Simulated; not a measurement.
# Rh2EuB2, PBE: a self-consistent calculation at fixed positions

Program: an electronic-structure code (development build), plane waves with its own PAW datasets. The cell is a known structure type with other elements put in, then strained and with its atoms displaced. It was generated, and needn't be a real material.

## Input

Lengths are in Å, energies in eV and positions fractional. Keys for the starting density, mixing and convergence are left out.

```yaml
crystal:
  lattice:
    - [0.078138, 3.799524, 0.022211]
    - [3.831111, 0.078138, 0.002709]
    - [1.950732, 1.906918, -5.444709]
  atoms:
    - { symbol: Rh, position: [0.81111, 0.266796, 0.455646] }
    - { symbol: Rh, position: [0.238483, 0.742833, 0.526499] }
    - { symbol: Eu, position: [0.988329, 0.990954, 0.021757] }
    - { symbol: B, position: [0.326657, 0.306277, 0.365911] }
    - { symbol: B, position: [0.698253, 0.638004, 0.638176] }
kpoints:
  mp_grid: { grid: [5, 5, 4], shift: [0.5, 0.0, 0.5] }
magnetization:
  spin_polarized: false
scf:
  occupations: { method: fermi_dirac }
  lower_state_search: "off"
hamiltonian:
  pseudopotentials: { kind: paw }
  xc: pbe
basis:
  ecutwfc: 420
```

## Result

- Free energy: -21879.0995 eV per cell, -4375.8199 eV per atom (its zero depends on the PAW datasets)
- Energy extrapolated to zero smearing: -21878.6455 eV per cell
- Valence electrons: 57
- k-points at the start of the run: 50
- Spin: not polarised

Electrons near each atom are the smooth valence density's integral over a sphere (radii in Å: Rh 1.40, Eu 1.40, B 1.15). The spheres may overlap, only waves up to 11 Å⁻¹ are summed, and the values aren't ionic charges.

| Atom | Electrons |
|---|---|
| Rh 1 | 17.00 |
| Rh 2 | 16.93 |
| Eu 3 | 14.69 |
| B 4 | 3.37 |
| B 5 | 3.15 |

Long-wave Fourier components of the smooth valence density, as its integral over the cell times exp(-iG·r), in electrons:

| h k l | d, Å | Re | Im |
|---|---|---|---|
| 0 0 1 | 5.457 | -17.9 | -3.46 |
| 0 1 0 | 3.614 | 7.46 | 0.37 |
| 0 1 1 | 3.612 | 6.32 | -1.17 |
| 1 0 0 | 3.599 | 15.2 | 0.06 |
| 1 0 1 | 3.573 | 9.41 | -0.55 |
| 1 1 1 | 2.753 | -8.31 | 2.76 |
| 0 0 2 | 2.728 | 25.5 | -0.36 |
| 1 -1 0 | 2.643 | -7.99 | 1.94 |
| 1 0 -1 | 2.642 | 2.27 | 3.42 |
| 0 1 -1 | 2.639 | 15.9 | 1.53 |
| 0 1 2 | 2.636 | 17.0 | -0.99 |
| 1 0 2 | 2.612 | 6.25 | -1.72 |
| 1 1 0 | 2.467 | 23.3 | -2.23 |
| 1 1 2 | 2.449 | 23.8 | -2.52 |

This state isn't known to be the ground state.
